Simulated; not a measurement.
# Si2Al2Te3, PBE0: a self-consistent calculation at fixed positions

Program: an electronic-structure code (development build), plane waves with its own PAW datasets. The cell is a known structure type with other elements put in, then strained and with its atoms displaced. It was generated, and needn't be a real material.

## Input

Lengths are in Å, energies in eV and positions fractional. Keys for the starting density, mixing and convergence are left out.

```yaml
crystal:
  lattice:
    - [-0.09174, -0.136278, 5.010814]
    - [4.277116, 0.076729, -0.077385]
    - [2.363441, 9.76294, -2.812291]
  atoms:
    - { symbol: Si, position: [0.378878, 0.646087, 0.725052] }
    - { symbol: Si, position: [0.640528, 0.376929, 0.267233] }
    - { symbol: Al, position: [0.428044, 0.075327, 0.866938] }
    - { symbol: Al, position: [0.584114, 0.918016, 0.145] }
    - { symbol: Te, position: [0.995482, 0.535734, 0.009854] }
    - { symbol: Te, position: [0.177877, 0.786075, 0.382339] }
    - { symbol: Te, position: [0.803685, 0.19288, 0.635979] }
kpoints:
  mp_grid: { grid: [3, 3, 1], shift: [0, 0, 0] }
magnetization:
  spin_polarized: false
scf:
  occupations: { method: fermi_dirac, width: 0.0127 }
hamiltonian:
  pseudopotentials: { kind: paw }
  xc: pbe0
basis:
  ecutwfc: 420
```

## Result

The hybrid ran on the mesh above. Its free energy and density were then corrected to a 4×4×2 mesh, by adding the change that a PBE run showed between the two meshes.

- Free energy: -23294.8122 eV per cell, -3327.8303 eV per atom (its zero depends on the PAW datasets)
- Valence electrons: 62
- k-points at the start of the run: 5
- Spin: not polarised

Electrons near each atom are the smooth valence density's integral over a sphere (radii in Å: Si 1.40, Al 1.40, Te 1.40). The spheres may overlap, only waves up to 11 Å⁻¹ are summed, and the values aren't ionic charges.

| Atom | Electrons |
|---|---|
| Si 1 | 2.80 |
| Si 2 | 2.89 |
| Al 3 | 1.84 |
| Al 4 | 1.95 |
| Te 5 | 13.90 |
| Te 6 | 13.86 |
| Te 7 | 13.86 |

Long-wave Fourier components of the smooth valence density, as its integral over the cell times exp(-iG·r), in electrons:

| h k l | d, Å | Re | Im |
|---|---|---|---|
| 0 0 1 | 9.641 | -3.65 | 0.12 |
| 1 0 -1 | 4.907 | 16.8 | 2.53 |
| 0 0 2 | 4.821 | 7.02 | -1.67 |
| 1 0 0 | 4.780 | 16.6 | 1.24 |
| 0 1 1 | 4.203 | -0.26 | 3.55 |
| 0 1 0 | 4.141 | -5.20 | 3.29 |
| 1 0 -2 | 4.055 | -7.36 | -2.35 |
| 1 0 1 | 3.849 | -7.25 | -0.42 |
| 0 1 2 | 3.617 | -27.9 | 4.62 |
| 0 1 -1 | 3.502 | -26.4 | -0.82 |
| 1 -1 -1 | 3.307 | 11.6 | -2.12 |
| 0 0 3 | 3.214 | 23.8 | -4.17 |
| 1 1 0 | 3.195 | 10.9 | 4.02 |
| 1 -1 -2 | 3.190 | -22.3 | -4.91 |

This state isn't known to be the ground state.
